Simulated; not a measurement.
# Si2C2O6, r2SCAN: a self-consistent calculation at fixed positions

Program: an electronic-structure code (development build), plane waves with its own PAW datasets. The cell is a known structure type with other elements put in, then strained and with its atoms displaced. It was generated, and needn't be a real material.

## Input

Lengths are in Å, energies in eV and positions fractional. Keys for the starting density, mixing and convergence are left out.

```yaml
crystal:
  lattice:
    - [4.832294, 0.102391, 0.060005]
    - [-2.327474, 4.096525, -0.037774]
    - [-2.321999, 1.321719, 5.075662]
  atoms:
    - { symbol: Si, position: [0.002962, 0.007112, 0.001826] }
    - { symbol: Si, position: [0.506493, 0.502256, 0.505636] }
    - { symbol: C, position: [0.257021, 0.756196, 0.740284] }
    - { symbol: C, position: [0.754092, 0.263618, 0.249149] }
    - { symbol: O, position: [0.5224, 0.765987, 0.730555] }
    - { symbol: O, position: [0.232187, 0.024906, 0.751707] }
    - { symbol: O, position: [0.980894, 0.481912, 0.746106] }
    - { symbol: O, position: [0.469513, 0.239474, 0.252407] }
    - { symbol: O, position: [0.75225, 0.97018, 0.24682] }
    - { symbol: O, position: [0.029034, 0.519712, 0.259869] }
kpoints:
  mp_grid: { grid: [5, 5, 4], shift: [0.0, 0.0, 0.5] }
magnetization:
  spin_polarized: false
scf:
  occupations: { method: cold, width: 0.0632 }
  lower_state_search: "off"
hamiltonian:
  pseudopotentials: { kind: paw }
  xc: r2scan
basis:
  ecutwfc: 500
```

## Result

- Free energy: -5185.9081 eV per cell, -518.5908 eV per atom (its zero depends on the PAW datasets)
- Energy extrapolated to zero smearing: -5185.9081 eV per cell
- Valence electrons: 52
- k-points at the start of the run: 50
- Spin: not polarised

Electrons near each atom are the smooth valence density's integral over a sphere (radii in Å: Si 1.40, C 1.06, O 0.95). The spheres may overlap, only waves up to 11 Å⁻¹ are summed, and the values aren't ionic charges.

| Atom | Electrons |
|---|---|
| Si 1 | 3.13 |
| Si 2 | 3.11 |
| C 3 | 5.49 |
| C 4 | 5.38 |
| O 5 | 5.98 |
| O 6 | 5.89 |
| O 7 | 5.89 |
| O 8 | 5.91 |
| O 9 | 5.86 |
| O 10 | 5.93 |

Long-wave Fourier components of the smooth valence density, as its integral over the cell times exp(-iG·r), in electrons:

| h k l | d, Å | Re | Im |
|---|---|---|---|
| 0 0 1 | 5.107 | -1.22 | 0.02 |
| 1 0 0 | 4.118 | 0.65 | -0.48 |
| 0 1 0 | 4.006 | 0.67 | 0.15 |
| 1 -1 -1 | 3.934 | 0.57 | -0.32 |
| 1 0 -1 | 3.686 | -8.26 | -0.21 |
| 1 -1 0 | 3.649 | -8.51 | 0.22 |
| 0 1 1 | 3.639 | -8.17 | -0.33 |
| 1 0 1 | 2.874 | 11.6 | 0.42 |
| 0 1 -1 | 2.820 | 11.7 | -0.93 |
| 1 -1 -2 | 2.765 | 9.42 | 0.06 |
| 0 0 2 | 2.554 | -25.6 | -0.89 |
| 1 -1 1 | 2.482 | 0.41 | -0.44 |
| 1 0 -2 | 2.463 | -0.85 | -0.70 |
| 0 1 2 | 2.459 | 0.64 | -0.45 |

This state isn't known to be the ground state.
